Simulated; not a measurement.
# Si2Rh4Ce2, PBE: a self-consistent calculation at fixed positions

Program: an electronic-structure code (development build), plane waves with its own PAW datasets. The cell matches entry 1533784 of the Crystallography Open Database, at 1.010 times its volume per atom.

## Input

Lengths are in Å, energies in eV and positions fractional. Keys for the starting density, mixing and convergence are left out.

```yaml
crystal:
  lattice:
    - [4.054346, 0.0, 0.0]
    - [2.027173, -8.893617, 0.0]
    - [0.0, 0.0, -4.08063]
  atoms:
    - { symbol: Si, position: [0.3203, 0.3594, 0.75] }
    - { symbol: Si, position: [0.6797, 0.6406, 0.25] }
    - { symbol: Rh, position: [0.75019, 0.49962, 0.75] }
    - { symbol: Rh, position: [0.24981, 0.50038, 0.25] }
    - { symbol: Ce, position: [0.09897, 0.80206, 0.75] }
    - { symbol: Ce, position: [0.90103, 0.19794, 0.25] }
    - { symbol: Rh, position: [0.45339, 0.09322, 0.75] }
    - { symbol: Rh, position: [0.54661, 0.90678, 0.25] }
kpoints:
  mp_grid: { grid: [5, 2, 5], shift: [0.5, 0.5, 0.5] }
magnetization:
  spin_polarized: false
scf:
  occupations: { method: fermi_dirac }
  lower_state_search: "off"
hamiltonian:
  pseudopotentials: { kind: paw }
  xc: pbe
basis:
  ecutwfc: 420
```

## Result

- Free energy: -40042.3710 eV per cell, -5005.2964 eV per atom (its zero depends on the PAW datasets)
- Energy extrapolated to zero smearing: -40042.1656 eV per cell
- Valence electrons: 100
- k-points at the start of the run: 15
- Spin: not polarised

Electrons near each atom are the smooth valence density's integral over a sphere (radii in Å: Si 1.40, Rh 1.40, Ce 1.40). The spheres may overlap, only waves up to 11 Å⁻¹ are summed, and the values aren't ionic charges.

| Atom | Electrons |
|---|---|
| Si 1 | 3.97 |
| Si 2 | 3.97 |
| Rh 3 | 16.56 |
| Rh 4 | 16.56 |
| Ce 5 | 9.32 |
| Ce 6 | 9.32 |
| Rh 7 | 16.40 |
| Rh 8 | 16.40 |

Long-wave Fourier components of the smooth valence density, as its integral over the cell times exp(-iG·r), in electrons:

| h k l | d, Å | Re | Im |
|---|---|---|---|
| 0 1 0 | 8.894 | -2.96 | 0.00 |
| 0 2 0 | 4.447 | 25.0 | 0.00 |
| 1 0 0 | 3.953 | -15.6 | 0.00 |
| 1 1 0 | 3.953 | -15.6 | 0.00 |
| 0 1 1 | 3.709 | 4.88 | 0.00 |
| 0 1 -1 | 3.709 | -4.88 | 0.00 |
| 1 2 0 | 3.347 | -15.3 | 0.00 |
| 1 -1 0 | 3.347 | -15.3 | 0.00 |
| 0 2 1 | 3.007 | 12.0 | 0.00 |
| 0 2 -1 | 3.007 | -12.0 | 0.00 |
| 0 3 0 | 2.965 | -30.8 | 0.00 |
| 1 0 1 | 2.839 | -8.08 | 0.00 |
| 1 0 -1 | 2.839 | 8.08 | 0.00 |
| 1 1 1 | 2.839 | 8.08 | 0.00 |

This state isn't known to be the ground state.
